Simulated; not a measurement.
# Ge2Al2Sr3, LDA with spin-orbit coupling: a self-consistent calculation at fixed positions

Program: an electronic-structure code (development build), plane waves with its own PAW datasets. The cell is a known structure type with other elements put in, at an estimated volume. It was generated, and needn't be a real material.

## Input

Lengths are in Å, energies in eV and positions fractional. Keys for the starting density, mixing and convergence are left out.

```yaml
crystal:
  lattice:
    - [0.0, 0.0, 4.843129]
    - [4.373902, 0.0, 0.0]
    - [2.186951, 9.695564, -2.421564]
  atoms:
    - { symbol: Ge, position: [0.3584, 0.6416, 0.7168] }
    - { symbol: Ge, position: [0.6416, 0.3584, 0.2832] }
    - { symbol: Al, position: [0.4351, 0.0649, 0.8702] }
    - { symbol: Al, position: [0.5649, 0.9351, 0.1298] }
    - { symbol: Sr, position: [0.0, 0.5, 0.0] }
    - { symbol: Sr, position: [0.1832, 0.8168, 0.3664] }
    - { symbol: Sr, position: [0.8168, 0.1832, 0.6336] }
kpoints:
  mp_grid: { grid: [4, 4, 2], shift: [0.5, 0.5, 0.0] }
magnetization:
  noncollinear: true
  spin_orbit: true
scf:
  occupations: { method: fermi_dirac, width: 0.0746 }
hamiltonian:
  pseudopotentials: { kind: paw_fr }
  xc: lda
basis:
  ecutwfc: 420
```

## Result

- Free energy: -19795.8049 eV per cell, -2827.9721 eV per atom (its zero depends on the PAW datasets)
- Energy extrapolated to zero smearing: -19795.7851 eV per cell
- Valence electrons: 64
- k-points at the start of the run: 16
- Spin: spinor wavefunctions, with every site's spin moment under 0.01 μB

Electrons near each atom are the smooth valence density's integral over a sphere (radii in Å: Ge 1.40, Al 1.40, Sr 1.40). The spheres may overlap, only waves up to 11 Å⁻¹ are summed, and the values aren't ionic charges.

| Atom | Electrons |
|---|---|
| Ge 1 | 12.89 |
| Ge 2 | 12.89 |
| Al 3 | 2.07 |
| Al 4 | 2.07 |
| Sr 5 | 8.03 |
| Sr 6 | 8.03 |
| Sr 7 | 8.03 |

Long-wave Fourier components of the smooth valence density, as its integral over the cell times exp(-iG·r), in electrons:

| h k l | d, Å | Re | Im |
|---|---|---|---|
| 0 0 1 | 9.696 | -4.99 | 0.00 |
| 0 0 2 | 4.848 | -16.7 | 0.00 |
| 1 0 0 | 4.699 | -5.30 | 0.00 |
| 1 0 -1 | 4.699 | -5.30 | 0.00 |
| 0 1 0 | 4.267 | -13.1 | 0.00 |
| 0 1 1 | 4.267 | -13.1 | 0.00 |
| 1 0 1 | 3.876 | 13.6 | 0.00 |
| 1 0 -2 | 3.876 | 13.6 | 0.00 |
| 0 1 2 | 3.623 | 3.69 | 0.00 |
| 0 1 -1 | 3.623 | 3.68 | 0.00 |
| 1 1 0 | 3.246 | 24.0 | 0.00 |
| 1 -1 -1 | 3.246 | 24.0 | 0.00 |
| 0 0 3 | 3.232 | 24.2 | 0.00 |
| 1 1 1 | 3.078 | -16.0 | 0.00 |

This state isn't known to be the ground state.
